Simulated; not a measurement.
# Ta2S6Ag2Se, PBE: a self-consistent calculation at fixed positions

Program: an electronic-structure code (development build), plane waves with its own PAW datasets. The cell is a crystal's, with a point defect. It was generated, and needn't be a real material.

## Input

Lengths are in Å, energies in eV and positions fractional. Keys for the starting density, mixing and convergence are left out.

```yaml
crystal:
  lattice:
    - [3.514868, -0.001681, 0.055236]
    - [1.760934, -7.183946, -0.055157]
    - [-0.126796, -0.091231, -8.149303]
  atoms:
    - { symbol: Ta, position: [0.294537, 0.479174, 0.728478] }
    - { symbol: Ta, position: [0.742253, 0.55765, 0.248166] }
    - { symbol: S, position: [0.878163, 0.217257, 0.78185] }
    - { symbol: S, position: [0.035962, 0.790445, 0.225515] }
    - { symbol: Ag, position: [0.990853, 0.988123, 0.517043] }
    - { symbol: Ag, position: [0.96931, 0.987254, 0.992781] }
    - { symbol: S, position: [0.64342, 0.650302, 0.56866] }
    - { symbol: S, position: [0.341833, 0.326422, 0.069736] }
    - { symbol: S, position: [0.322654, 0.370337, 0.419341] }
    - { symbol: S, position: [0.65957, 0.674279, 0.936953] }
    - { symbol: Se, position: [0.649342, 0.906573, 0.775165] }
kpoints:
  mp_grid: { grid: [5, 3, 3], shift: [0.5, 0.5, 0.5] }
magnetization:
  spin_polarized: true
scf:
  occupations: { method: fermi_dirac }
hamiltonian:
  pseudopotentials: { kind: paw }
  xc: pbe
total_charge: -1
basis:
  ecutwfc: 420
```

## Result

- Free energy: -45915.7821 eV per cell, -4174.1620 eV per atom (its zero depends on the PAW datasets)
- Energy extrapolated to zero smearing: -45915.7064 eV per cell
- Valence electrons: 117
- k-points at the start of the run: 23
- Spin: collinear, with every site's spin moment under 0.01 μB

Electrons near each atom are the smooth valence density's integral over a sphere (radii in Å: Ta 1.40, S 1.32, Ag 1.40, Se 1.40). The spheres may overlap, only waves up to 11 Å⁻¹ are summed, and the values aren't ionic charges.

| Atom | Electrons |
|---|---|
| Ta 1 | 11.12 |
| Ta 2 | 11.24 |
| S 3 | 5.51 |
| S 4 | 5.68 |
| Ag 5 | 17.98 |
| Ag 6 | 18.47 |
| S 7 | 5.57 |
| S 8 | 5.21 |
| S 9 | 5.39 |
| S 10 | 5.58 |
| Se 11 | 15.61 |

Long-wave Fourier components of the smooth valence density, as its integral over the cell times exp(-iG·r), in electrons:

| h k l | d, Å | Re | Im |
|---|---|---|---|
| 0 0 1 | 8.145 | 3.13 | 16.8 |
| 0 1 0 | 7.182 | 16.5 | 13.7 |
| 0 1 1 | 5.449 | 4.31 | 14.7 |
| 0 1 -1 | 5.327 | 5.41 | -12.9 |
| 0 0 2 | 4.072 | 3.02 | 0.04 |
| 0 2 0 | 3.591 | 34.7 | 12.8 |
| 0 1 2 | 3.578 | 26.7 | -2.08 |
| 0 1 -2 | 3.508 | 26.7 | -8.56 |
| 1 1 0 | 3.414 | 13.6 | 10.9 |
| 1 0 0 | 3.412 | 16.4 | 14.2 |
| 0 2 1 | 3.314 | -13.5 | 9.16 |
| 0 2 -1 | 3.259 | 6.91 | -6.16 |
| 1 0 -1 | 3.188 | 2.07 | 11.7 |
| 1 1 -1 | 3.177 | 6.35 | 5.60 |

This state isn't known to be the ground state.
